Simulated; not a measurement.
# PbPd, PBE: a self-consistent calculation at fixed positions

Program: an electronic-structure code (development build), plane waves with its own PAW datasets. The cell is a known structure type with other elements put in, then strained and with its atoms displaced. It was generated, and needn't be a real material.

## Input

Lengths are in Å, energies in eV and positions fractional. Keys for the starting density, mixing and convergence are left out.

```yaml
crystal:
  lattice:
    - [3.036416, -0.038794, -0.055171]
    - [-0.038794, 3.090712, 0.008182]
    - [-0.067496, 0.010009, 3.816443]
  atoms:
    - { symbol: Pb, position: [0.005109, 0.00742, 0.998728] }
    - { symbol: Pd, position: [0.535591, 0.519139, 0.472246] }
kpoints:
  mp_grid: { grid: [6, 6, 5], shift: [0.5, 0.0, 0.5] }
magnetization:
  spin_polarized: false
scf:
  occupations: { method: fermi_dirac }
  lower_state_search: "off"
hamiltonian:
  pseudopotentials: { kind: paw }
  xc: pbe
basis:
  ecutwfc: 420
```

## Result

- Free energy: -18879.0190 eV per cell, -9439.5095 eV per atom (its zero depends on the PAW datasets)
- Energy extrapolated to zero smearing: -18879.0038 eV per cell
- Valence electrons: 32
- k-points at the start of the run: 90
- Spin: not polarised

Electrons near each atom are the smooth valence density's integral over a sphere (radii in Å: Pb 1.40, Pd 1.40). The spheres may overlap, only waves up to 11 Å⁻¹ are summed, and the values aren't ionic charges.

| Atom | Electrons |
|---|---|
| Pb 1 | 12.25 |
| Pd 2 | 17.40 |

Long-wave Fourier components of the smooth valence density, as the integral over the cell of the density times exp(-iG·r), in electrons:

| h k l | d, Å | Re | Im |
|---|---|---|---|
| 0 0 1 | 3.815 | -4.23 | -2.30 |
| 0 1 0 | 3.090 | -4.16 | 1.08 |
| 1 0 0 | 3.034 | -3.93 | 2.38 |
| 1 0 -1 | 2.417 | 14.5 | -3.94 |
| 0 1 1 | 2.406 | 15.1 | 0.30 |
| 0 1 -1 | 2.396 | 14.7 | -3.06 |
| 1 0 1 | 2.334 | 14.6 | -0.57 |
| 1 -1 0 | 2.193 | 13.4 | -0.80 |
| 1 1 0 | 2.138 | 12.4 | -3.14 |
| 1 -1 -1 | 1.925 | -2.74 | 1.94 |
| 0 0 2 | 1.907 | 10.3 | 2.42 |
| 1 1 -1 | 1.883 | -2.06 | 3.01 |
| 1 -1 1 | 1.878 | -2.91 | -0.39 |
| 1 1 1 | 1.848 | -2.78 | 0.84 |

This state isn't known to be the ground state.
